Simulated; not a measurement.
# Hg4O3, PBE: a self-consistent calculation at fixed positions

Program: an electronic-structure code (development build), plane waves with its own PAW datasets. The cell is a crystal's, with a point defect. It was generated, and needn't be a real material.

## Input

Lengths are in Å, energies in eV and positions fractional. Keys for the starting density, mixing and convergence are left out.

```yaml
crystal:
  lattice:
    - [6.62007, -0.02023, -0.01266]
    - [-0.016889, 5.441877, -0.015084]
    - [-0.006742, -0.009623, 3.501822]
  atoms:
    - { symbol: Hg, position: [0.112576, 0.261994, 0.229451] }
    - { symbol: Hg, position: [0.387888, 0.750128, 0.745392] }
    - { symbol: Hg, position: [0.611674, 0.260243, 0.260766] }
    - { symbol: Hg, position: [0.88105, 0.735202, 0.747694] }
    - { symbol: O, position: [0.140729, 0.742539, 0.097182] }
    - { symbol: O, position: [0.853805, 0.252401, 0.891326] }
    - { symbol: O, position: [0.643716, 0.756157, 0.405819] }
kpoints:
  mp_grid: { grid: [3, 4, 5], shift: [0.0, 0.0, 0.0] }
magnetization:
  spin_polarized: true
scf:
  occupations: { method: fermi_dirac }
hamiltonian:
  pseudopotentials: { kind: paw }
  xc: pbe
total_charge: 1
basis:
  ecutwfc: 420
```

## Result

- Free energy: -56960.1832 eV per cell, -8137.1690 eV per atom (its zero depends on the PAW datasets)
- Energy extrapolated to zero smearing: -56960.1420 eV per cell
- Valence electrons: 97
- k-points at the start of the run: 31
- Spin: collinear, with every site's spin moment under 0.01 μB

Electrons near each atom are the smooth valence density's integral over a sphere (radii in Å: Hg 1.40, O 0.95). The spheres may overlap, only waves up to 11 Å⁻¹ are summed, and the values aren't ionic charges.

| Atom | Electrons |
|---|---|
| Hg 1 | 18.38 |
| Hg 2 | 18.57 |
| Hg 3 | 18.40 |
| Hg 4 | 18.62 |
| O 5 | 5.50 |
| O 6 | 5.51 |
| O 7 | 5.55 |

Long-wave Fourier components of the smooth valence density, as its integral over the cell times exp(-iG·r), in electrons:

| h k l | d, Å | Re | Im |
|---|---|---|---|
| 1 0 0 | 6.620 | 2.97 | 5.09 |
| 0 1 0 | 5.442 | -4.05 | 5.51 |
| 1 -1 0 | 4.216 | -5.03 | 2.90 |
| 1 1 0 | 4.191 | 2.03 | -4.04 |
| 0 0 1 | 3.502 | 3.95 | -2.33 |
| 2 0 0 | 3.310 | 4.25 | -4.47 |
| 1 0 -1 | 3.100 | 11.6 | -5.95 |
| 1 0 1 | 3.090 | 5.97 | -3.01 |
| 0 1 -1 | 2.952 | 40.8 | -5.28 |
| 0 1 1 | 2.937 | -41.4 | -4.15 |
| 2 -1 0 | 2.836 | 34.1 | 2.22 |
| 2 1 0 | 2.820 | -34.6 | -1.18 |
| 0 2 0 | 2.721 | -57.4 | 1.15 |
| 1 -1 1 | 2.696 | -7.39 | -2.92 |

This state isn't known to be the ground state.
